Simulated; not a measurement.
# Ge8Ho4Pt4, r2SCAN: a self-consistent calculation at fixed positions

Program: an electronic-structure code (development build), plane waves with its own PAW datasets. The cell is a slab in vacuum. It was generated, and needn't be a real material.

## Input

Lengths are in Å, energies in eV and positions fractional. Keys for the starting density, mixing and convergence are left out.

```yaml
crystal:
  lattice:
    - [4.444237, 0.0, 0.0]
    - [1.986835, 9.35121, 0.0]
    - [0.0, 0.0, 23.18608083]
  atoms:
    - { symbol: Ge, position: [0.404716, 0.232046, 0.59952426] }
    - { symbol: Ge, position: [0.821154, 0.328529, 0.40044707] }
    - { symbol: Ge, position: [0.888261, 0.190618, 0.50571344] }
    - { symbol: Ge, position: [0.233879, 0.547101, 0.3732873] }
    - { symbol: Ge, position: [0.49177, 0.028151, 0.41239283] }
    - { symbol: Ge, position: [0.611598, 0.785268, 0.36920388] }
    - { symbol: Ho, position: [0.023889, 0.997467, 0.61584497] }
    - { symbol: Ho, position: [0.282881, 0.417696, 0.49212776] }
    - { symbol: Ho, position: [0.08187, 0.825423, 0.47772621] }
    - { symbol: Ho, position: [0.199701, 0.621864, 0.63340074] }
    - { symbol: Pt, position: [0.501868, 0.034318, 0.51665491] }
    - { symbol: Pt, position: [0.664767, 0.579777, 0.42268161] }
    - { symbol: Pt, position: [0.822867, 0.384438, 0.59437441] }
    - { symbol: Pt, position: [0.383432, 0.260706, 0.36659926] }
    - { symbol: Ge, position: [0.591204, 0.837386, 0.58244298] }
    - { symbol: Ge, position: [0.659957, 0.592514, 0.53275373] }
kpoints:
  mp_grid: { grid: [4, 2, 1], shift: [0.5, 0.5, 0.0] }
magnetization:
  spin_polarized: false
scf:
  occupations: { method: fermi_dirac }
hamiltonian:
  pseudopotentials: { kind: paw }
  xc: r2scan
efield:
  axis: 3
  dipole_correction: true
basis:
  ecutwfc: 500
```

## Result

- Free energy: -129887.5516 eV per cell, -8117.9720 eV per atom (its zero depends on the PAW datasets)
- Energy extrapolated to zero smearing: -129886.6959 eV per cell
- Valence electrons: 268
- k-points at the start of the run: 4
- Spin: not polarised

Electrons near each atom are the smooth valence density's integral over a sphere (radii in Å: Ge 1.40, Ho 1.40, Pt 1.40). The spheres may overlap, only waves up to 11 Å⁻¹ are summed, and the values aren't ionic charges.

| Atom | Electrons |
|---|---|
| Ge 1 | 12.91 |
| Ge 2 | 13.24 |
| Ge 3 | 12.95 |
| Ge 4 | 13.02 |
| Ge 5 | 13.05 |
| Ge 6 | 12.98 |
| Ho 7 | 18.95 |
| Ho 8 | 18.99 |
| Ho 9 | 18.80 |
| Ho 10 | 18.82 |
| Pt 11 | 17.24 |
| Pt 12 | 17.39 |
| Pt 13 | 17.01 |
| Pt 14 | 17.09 |
| Ge 15 | 13.26 |
| Ge 16 | 13.23 |

Long-wave Fourier components of the smooth valence density, as its integral over the cell times exp(-iG·r), in electrons:

| h k l | d, Å | Re | Im |
|---|---|---|---|
| 0 0 1 | 23.186 | -224 | -1.61 |
| 0 0 2 | 11.593 | 118 | 0.29 |
| 0 1 0 | 9.351 | -15.6 | -6.19 |
| 0 1 1 | 8.672 | 5.49 | 16.6 |
| 0 1 -1 | 8.672 | 15.6 | -4.44 |
| 0 0 3 | 7.729 | -6.08 | 3.88 |
| 0 1 2 | 7.279 | 5.47 | -21.8 |
| 0 1 -2 | 7.279 | -3.21 | 11.4 |
| 0 1 3 | 5.957 | -8.52 | 18.4 |
| 0 1 -3 | 5.957 | -14.2 | -13.2 |
| 0 0 4 | 5.796 | -57.5 | -7.55 |
| 0 1 4 | 4.927 | 2.30 | -7.42 |
| 0 1 -4 | 4.927 | 25.5 | 10.2 |
| 0 2 0 | 4.676 | 7.65 | 3.66 |

This state isn't known to be the ground state.
